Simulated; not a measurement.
# CrCaF6, PBE with spin-orbit coupling: a self-consistent calculation at fixed positions

Program: an electronic-structure code (development build), plane waves with its own PAW datasets. The cell is strained, with displaced atoms. It was generated, and needn't be a real material.

## Input

Lengths are in Å, energies in eV and positions fractional. Keys for the starting density, mixing and convergence are left out.

```yaml
crystal:
  lattice:
    - [2.72777, 4.714041, 0.012094]
    - [-2.672634, 4.682209, 0.000737]
    - [-0.008337, -3.125534, 4.750647]
  atoms:
    - { symbol: Cr, position: [0.001122, 0.989737, 7.0e-06], spin: 3, spin_axis: [-0.00147, -0.54963, 0.83541] }
    - { symbol: Ca, position: [0.495741, 0.49956, 0.501702] }
    - { symbol: F, position: [0.216344, 0.630241, 0.770606] }
    - { symbol: F, position: [0.927719, 0.220673, 0.778463] }
    - { symbol: F, position: [0.637331, 0.910501, 0.773957] }
    - { symbol: F, position: [0.786384, 0.365484, 0.223144] }
    - { symbol: F, position: [0.068532, 0.778526, 0.225775] }
    - { symbol: F, position: [0.377508, 0.069156, 0.231288] }
kpoints:
  mp_grid: { grid: [4, 4, 4], shift: [0.0, 0.5, 0.0] }
magnetization:
  noncollinear: true
  spin_orbit: true
scf:
  occupations: { method: fermi_dirac }
hamiltonian:
  pseudopotentials: { kind: paw_fr }
  xc: pbe
basis:
  ecutwfc: 420
```

## Result

- Free energy: -10052.2845 eV per cell, -1256.5356 eV per atom (its zero depends on the PAW datasets)
- Energy extrapolated to zero smearing: -10052.1959 eV per cell
- Valence electrons: 66
- k-points at the start of the run: 64
- Spin: spinor wavefunctions
- Total spin moment of the cell: about (-1.9, 0.0, 0.5) μB

Electrons near each atom are the smooth valence density's integral over a sphere (radii in Å: Cr 1.40, Ca 1.40, F 0.96). The spheres may overlap, only waves up to 11 Å⁻¹ are summed, and the values aren't ionic charges. The spin moments are the program's own, under a smooth weight round each atom that overlaps its neighbours', so an atom can show some of a neighbour's spin and they needn't add up to the total.

| Atom | Electrons | Spin moment (x, y, z), μB |
|---|---|---|
| Cr 1 | 14.04 | -1.78, 0.04, 0.48 |
| Ca 2 | 8.43 | 0.00, 0.00, 0.00 |
| F 3 | 6.68 | -0.10, 0.00, 0.03 |
| F 4 | 6.67 | -0.08, 0.00, 0.02 |
| F 5 | 6.68 | -0.10, 0.00, 0.03 |
| F 6 | 6.67 | -0.09, 0.00, 0.03 |
| F 7 | 6.68 | -0.11, 0.00, 0.03 |
| F 8 | 6.67 | -0.08, 0.00, 0.02 |

Long-wave Fourier components of the smooth valence density, as its integral over the cell times exp(-iG·r), in electrons:

| h k l | d, Å | Re | Im |
|---|---|---|---|
| 0 0 1 | 4.755 | 9.61 | 0.06 |
| 1 0 0 | 4.476 | 9.37 | 0.25 |
| 1 1 -1 | 4.458 | 8.53 | -0.02 |
| 0 1 0 | 4.425 | 8.67 | 1.26 |
| 1 1 0 | 3.928 | 19.6 | 0.71 |
| 1 0 -1 | 3.919 | 20.4 | 0.43 |
| 0 1 -1 | 3.904 | 20.4 | 1.12 |
| 1 0 1 | 2.849 | 13.2 | 0.70 |
| 1 1 -2 | 2.837 | 12.8 | 1.07 |
| 0 1 1 | 2.829 | 12.1 | -0.07 |
| 2 1 -1 | 2.723 | -0.91 | 0.82 |
| 1 -1 0 | 2.700 | -0.54 | -0.02 |
| 1 2 -1 | 2.696 | -0.88 | 0.69 |
| 1 1 1 | 2.441 | 0.65 | 0.20 |

This state isn't known to be the ground state.
